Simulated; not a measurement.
# Pu2S2, PBEsol +U: a self-consistent calculation at fixed positions

Program: an electronic-structure code (development build), plane waves with its own PAW datasets. The cell is a known structure type with other elements put in, at an estimated volume. It was generated, and needn't be a real material.

## Input

Lengths are in Å, energies in eV and positions fractional. Keys for the starting density, mixing and convergence are left out.

```yaml
crystal:
  lattice:
    - [4.43111773, 0.0, 0.0]
    - [-2.21555886, 3.83746324, 0.0]
    - [0.0, 0.0, 7.14789379]
  symmetry: { detect: false, time_reversal: true }
  atoms:
    - { symbol: Pu, position: [0.3333, 0.6667, 0.0] }
    - { symbol: Pu, position: [0.6666, 0.3333, 0.5] }
    - { symbol: S, position: [0.3333, 0.6667, 0.375] }
    - { symbol: S, position: [0.6666, 0.3333, 0.875] }
kpoints:
  mp_grid: { grid: [5, 5, 3], shift: [0.0, 0.0, 0.0] }
magnetization:
  spin_polarized: false
scf:
  occupations: { method: fermi_dirac }
hamiltonian:
  pseudopotentials: { kind: paw }
  xc: pbesol
  hubbard:
    projectors: all-electron-ortho-atomic
    sites: [{ species: Pu, l: f, u_eff: 2.37 }]
basis:
  ecutwfc: 420
```

## Result

- Free energy: -31524.8117 eV per cell, -7881.2029 eV per atom (its zero depends on the PAW datasets)
- Energy extrapolated to zero smearing: -31524.7762 eV per cell
- Valence electrons: 44
- k-points at the start of the run: 38
- Spin: not polarised

Electrons near each atom are the smooth valence density's integral over a sphere (radii in Å: Pu 1.40, S 1.32). The spheres may overlap, only waves up to 11 Å⁻¹ are summed, and the values aren't ionic charges.

| Atom | Electrons |
|---|---|
| Pu 1 | 13.30 |
| Pu 2 | 13.30 |
| S 3 | 5.50 |
| S 4 | 5.50 |

Eigenvalues of the Hubbard occupation matrices (for one spin):

- Pu 1 5f: 0.02 0.02 0.02 0.02 0.88 0.93 0.93
- Pu 2 5f: 0.02 0.02 0.02 0.02 0.88 0.93 0.93

Long-wave Fourier components of the smooth valence density, as the integral over the cell of the density times exp(-iG·r), in electrons:

| h k l | d, Å | Re | Im |
|---|---|---|---|
| 0 1 0 | 3.837 | -13.4 | 0.00 |
| 1 0 0 | 3.837 | -13.4 | 0.00 |
| 1 -1 0 | 3.837 | -13.4 | 0.00 |
| 0 0 2 | 3.574 | 18.1 | 6.85 |
| 0 1 1 | 3.381 | 3.94 | 11.0 |
| 0 1 -1 | 3.381 | -3.94 | 11.0 |
| 1 0 1 | 3.381 | -3.94 | -11.0 |
| 1 0 -1 | 3.381 | 3.94 | -11.0 |
| 1 -1 1 | 3.381 | 3.94 | 11.0 |
| 1 -1 -1 | 3.381 | -3.94 | 11.0 |
| 0 1 2 | 2.615 | -6.21 | -2.01 |
| 0 1 -2 | 2.615 | -6.21 | 2.01 |
| 1 0 2 | 2.615 | -6.21 | -2.02 |
| 1 0 -2 | 2.615 | -6.21 | 2.01 |

This state isn't known to be the ground state.
